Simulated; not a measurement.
# Zn2Fe4O8, a composed functional: a self-consistent calculation at fixed positions

Program: an electronic-structure code (development build), plane waves with its own PAW datasets. The cell matches entry 9012441 of the Crystallography Open Database, at 1.043 times its volume per atom.

## Input

Lengths are in Å, energies in eV and positions fractional. Keys for the starting density, mixing and convergence are left out.

```yaml
crystal:
  lattice:
    - [0.0, 4.267885, 4.267885]
    - [4.267885, 0.0, 4.267885]
    - [4.267885, 4.267885, 0.0]
  atoms:
    - { symbol: Zn, position: [0.0, 0.0, 0.0] }
    - { symbol: Zn, position: [0.25, 0.25, 0.25] }
    - { symbol: Fe, position: [0.625, 0.625, 0.625] }
    - { symbol: Fe, position: [0.125, 0.625, 0.625] }
    - { symbol: Fe, position: [0.625, 0.625, 0.125] }
    - { symbol: Fe, position: [0.625, 0.125, 0.625] }
    - { symbol: O, position: [0.38, 0.38, 0.38] }
    - { symbol: O, position: [0.39, 0.87, 0.87] }
    - { symbol: O, position: [0.38, 0.38, 0.86] }
    - { symbol: O, position: [0.87, 0.39, 0.87] }
    - { symbol: O, position: [0.86, 0.38, 0.38] }
    - { symbol: O, position: [0.87, 0.87, 0.87] }
    - { symbol: O, position: [0.38, 0.86, 0.38] }
    - { symbol: O, position: [0.87, 0.87, 0.39] }
kpoints:
  mp_grid: { grid: [4, 4, 4], shift: [0.0, 0.0, 0.0] }
magnetization:
  spin_polarized: false
scf:
  occupations: { method: fermi_dirac }
  lower_state_search: "off"
hamiltonian:
  pseudopotentials: { kind: paw }
  xc: { exchange: { b88: 0.25, pbe: 0.75 }, correlation: vwn5 }
basis:
  ecutwfc: 420
```

## Result

- Free energy: -29353.0914 eV per cell, -2096.6494 eV per atom (its zero depends on the PAW datasets)
- Energy extrapolated to zero smearing: -29352.7102 eV per cell
- Valence electrons: 136
- k-points at the start of the run: 8
- Spin: not polarised

Electrons near each atom are the smooth valence density's integral over a sphere (radii in Å: Zn 1.40, Fe 1.40, O 0.95). The spheres may overlap, only waves up to 11 Å⁻¹ are summed, and the values aren't ionic charges.

| Atom | Electrons |
|---|---|
| Zn 1 | 12.01 |
| Zn 2 | 12.01 |
| Fe 3 | 15.65 |
| Fe 4 | 15.65 |
| Fe 5 | 15.65 |
| Fe 6 | 15.65 |
| O 7 | 5.63 |
| O 8 | 5.63 |
| O 9 | 5.63 |
| O 10 | 5.63 |
| O 11 | 5.63 |
| O 12 | 5.63 |
| O 13 | 5.63 |
| O 14 | 5.63 |

Long-wave Fourier components of the smooth valence density, as its integral over the cell times exp(-iG·r), in electrons:

| h k l | d, Å | Re | Im |
|---|---|---|---|
| 0 0 1 | 4.928 | -10.7 | 10.7 |
| 0 1 0 | 4.928 | -10.7 | 10.7 |
| 1 0 0 | 4.928 | -10.7 | 10.7 |
| 1 1 1 | 4.928 | -10.7 | -10.7 |
| 0 1 -1 | 3.018 | 16.9 | 0.00 |
| 1 0 -1 | 3.018 | 16.9 | 0.00 |
| 1 1 2 | 3.018 | 16.9 | 0.00 |
| 1 -1 0 | 3.018 | 16.9 | 0.00 |
| 1 2 1 | 3.018 | 16.9 | 0.00 |
| 2 1 1 | 3.018 | 16.9 | 0.00 |
| 0 1 2 | 2.574 | 22.0 | 22.0 |
| 0 2 1 | 2.574 | 22.0 | 22.0 |
| 1 0 2 | 2.574 | 22.0 | 22.0 |
| 1 1 -1 | 2.574 | 22.0 | -22.0 |

This state isn't known to be the ground state.
